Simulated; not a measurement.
# Pd2Nb, revPBE: a self-consistent calculation at fixed positions

Program: an electronic-structure code (development build), plane waves with its own PAW datasets. The cell is a known structure type with other elements put in, at an estimated volume. It was generated, and needn't be a real material.

## Input

Lengths are in Å, energies in eV and positions fractional. Keys for the starting density, mixing and convergence are left out.

```yaml
crystal:
  lattice:
    - [0.0, 3.788409, 0.0]
    - [3.788409, 0.0, 0.0]
    - [1.894205, 1.894205, -4.603483]
  atoms:
    - { symbol: Pd, position: [0.75, 0.25, 0.5] }
    - { symbol: Pd, position: [0.25, 0.75, 0.5] }
    - { symbol: Nb, position: [0.0, 0.0, 0.0] }
kpoints:
  mp_grid: { grid: [5, 5, 4], shift: [0.5, 0.5, 0.0] }
magnetization:
  spin_polarized: false
scf:
  occupations: { method: fermi_dirac }
  lower_state_search: "off"
hamiltonian:
  pseudopotentials: { kind: paw }
  xc: revpbe
basis:
  ecutwfc: 420
```

## Result

- Free energy: -18512.7796 eV per cell, -6170.9265 eV per atom (its zero depends on the PAW datasets)
- Energy extrapolated to zero smearing: -18512.7355 eV per cell
- Valence electrons: 49
- k-points at the start of the run: 33
- Spin: not polarised

Electrons near each atom are the smooth valence density's integral over a sphere (radii in Å: Pd 1.40, Nb 1.40). The spheres may overlap, only waves up to 11 Å⁻¹ are summed, and the values aren't ionic charges.

| Atom | Electrons |
|---|---|
| Pd 1 | 17.23 |
| Pd 2 | 17.23 |
| Nb 3 | 10.82 |

Long-wave Fourier components of the smooth valence density, as the integral over the cell of the density times exp(-iG·r), in electrons:

| h k l | d, Å | Re | Im |
|---|---|---|---|
| 0 0 1 | 4.604 | -20.1 | 0.00 |
| 0 1 0 | 3.503 | 7.71 | 0.00 |
| 0 1 1 | 3.503 | 7.71 | 0.00 |
| 1 0 0 | 3.503 | 7.71 | 0.00 |
| 1 0 1 | 3.503 | 7.71 | 0.00 |
| 1 -1 0 | 2.679 | -15.2 | 0.00 |
| 1 1 1 | 2.679 | -15.2 | 0.00 |
| 0 1 2 | 2.385 | 4.91 | 0.00 |
| 0 1 -1 | 2.385 | 4.91 | 0.00 |
| 1 0 2 | 2.385 | 4.91 | 0.00 |
| 1 0 -1 | 2.385 | 4.91 | 0.00 |
| 1 -1 1 | 2.315 | 22.7 | 0.00 |
| 1 -1 -1 | 2.315 | 22.7 | 0.00 |
| 1 1 0 | 2.315 | 22.7 | 0.00 |

This state isn't known to be the ground state.
